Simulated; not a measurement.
# Hf2Si2Se2, PBE: a self-consistent calculation at fixed positions

Program: an electronic-structure code (development build), plane waves with its own PAW datasets. The cell is strained, with displaced atoms. It was generated, and needn't be a real material.

## Input

Lengths are in Å, energies in eV and positions fractional. Keys for the starting density, mixing and convergence are left out.

```yaml
crystal:
  lattice:
    - [3.588891, -0.002313, 6.0e-06]
    - [-0.002313, 3.583853, -0.000404]
    - [1.3e-05, -0.000925, 8.232326]
  atoms:
    - { symbol: Hf, position: [0.059499, 0.538161, 0.256451] }
    - { symbol: Hf, position: [0.494715, 0.075953, 0.72631] }
    - { symbol: Si, position: [0.982553, 0.908867, 0.997747] }
    - { symbol: Si, position: [0.459868, 0.476783, 0.997833] }
    - { symbol: Se, position: [0.001336, 0.458616, 0.62278] }
    - { symbol: Se, position: [0.498555, 0.957051, 0.406067] }
kpoints:
  mp_grid: { grid: [5, 5, 3], shift: [0.5, 0.0, 0.5] }
magnetization:
  spin_polarized: false
scf:
  occupations: { method: fermi_dirac, width: 0.0103 }
  lower_state_search: "off"
hamiltonian:
  pseudopotentials: { kind: paw }
  xc: pbe
basis:
  ecutwfc: 420
```

## Result

- Free energy: -43655.9125 eV per cell, -7275.9854 eV per atom (its zero depends on the PAW datasets)
- Energy extrapolated to zero smearing: -43655.9123 eV per cell
- Valence electrons: 92
- k-points at the start of the run: 38
- Spin: not polarised

Electrons near each atom are the smooth valence density's integral over a sphere (radii in Å: Hf 1.40, Si 1.40, Se 1.40). The spheres may overlap, only waves up to 11 Å⁻¹ are summed, and the values aren't ionic charges.

| Atom | Electrons |
|---|---|
| Hf 1 | 24.11 |
| Hf 2 | 24.27 |
| Si 3 | 3.64 |
| Si 4 | 3.68 |
| Se 5 | 15.47 |
| Se 6 | 15.33 |

Long-wave Fourier components of the smooth valence density, as its integral over the cell times exp(-iG·r), in electrons:

| h k l | d, Å | Re | Im |
|---|---|---|---|
| 0 0 1 | 8.232 | -21.1 | 1.96 |
| 0 0 2 | 4.116 | -30.8 | -5.23 |
| 1 0 0 | 3.589 | -1.30 | -8.20 |
| 0 1 0 | 3.584 | -1.86 | -3.52 |
| 1 0 1 | 3.290 | -2.74 | -20.5 |
| 1 0 -1 | 3.290 | 9.52 | 21.1 |
| 0 1 -1 | 3.286 | -19.8 | -18.8 |
| 0 1 1 | 3.286 | 13.4 | 21.3 |
| 0 0 3 | 2.744 | 19.5 | -1.04 |
| 1 0 2 | 2.705 | -2.79 | -7.45 |
| 1 0 -2 | 2.705 | -3.41 | 19.9 |
| 0 1 -2 | 2.703 | 12.8 | -8.83 |
| 0 1 2 | 2.703 | -2.40 | 18.0 |
| 1 -1 0 | 2.538 | -46.2 | -0.63 |

This state isn't known to be the ground state.
